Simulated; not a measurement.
# Be2F, r2SCAN: a self-consistent calculation at fixed positions

Program: an electronic-structure code (development build), plane waves with its own PAW datasets. The cell is a known structure type with other elements put in, then strained and with its atoms displaced. It was generated, and needn't be a real material.

## Input

Lengths are in Å, energies in eV and positions fractional. Keys for the starting density, mixing and convergence are left out.

```yaml
crystal:
  lattice:
    - [1.784416, 3.038996, 0.010578]
    - [-1.832078, 3.066514, -0.033554]
    - [0.028348, -0.008521, 2.322467]
  atoms:
    - { symbol: Be, position: [0.345183, 0.28171, 0.412806] }
    - { symbol: Be, position: [0.806967, 0.603628, 0.433195] }
    - { symbol: F, position: [0.990033, 0.022603, 0.990988] }
kpoints:
  mp_grid: { grid: [6, 6, 8], shift: [0.0, 0.5, 0.5] }
magnetization:
  spin_polarized: false
scf:
  occupations: { method: fermi_dirac }
  lower_state_search: "off"
hamiltonian:
  pseudopotentials: { kind: paw }
  xc: r2scan
basis:
  ecutwfc: 500
```

## Result

- Free energy: -991.1514 eV per cell, -330.3838 eV per atom (its zero depends on the PAW datasets)
- Energy extrapolated to zero smearing: -991.1346 eV per cell
- Valence electrons: 11
- k-points at the start of the run: 144
- Spin: not polarised

Electrons near each atom are the smooth valence density's integral over a sphere (radii in Å: Be 1.31, F 0.96). The spheres may overlap, only waves up to 11 Å⁻¹ are summed, and the values aren't ionic charges.

| Atom | Electrons |
|---|---|
| Be 1 | 2.01 |
| Be 2 | 2.04 |
| F 3 | 6.72 |

Long-wave Fourier components of the smooth valence density, as its integral over the cell times exp(-iG·r), in electrons:

| h k l | d, Å | Re | Im |
|---|---|---|---|
| 0 1 0 | 3.132 | 4.80 | -0.94 |
| 1 0 0 | 3.090 | 5.49 | 0.27 |
| 1 1 0 | 3.052 | 4.49 | -0.31 |
| 0 0 1 | 2.322 | 4.37 | 0.20 |
| 0 1 -1 | 1.888 | 3.66 | -0.73 |
| 1 0 1 | 1.872 | 3.62 | 0.46 |
| 1 1 -1 | 1.854 | 3.67 | -0.47 |
| 0 1 1 | 1.843 | 3.66 | -0.36 |
| 1 1 1 | 1.842 | 3.62 | -0.12 |
| 1 0 -1 | 1.841 | 3.54 | 0.11 |
| 1 -1 0 | 1.808 | 3.34 | 0.97 |
| 1 2 0 | 1.785 | 3.55 | -0.83 |
| 2 1 0 | 1.762 | 3.40 | 0.08 |
| 0 2 0 | 1.566 | 2.89 | -0.71 |

This state isn't known to be the ground state.
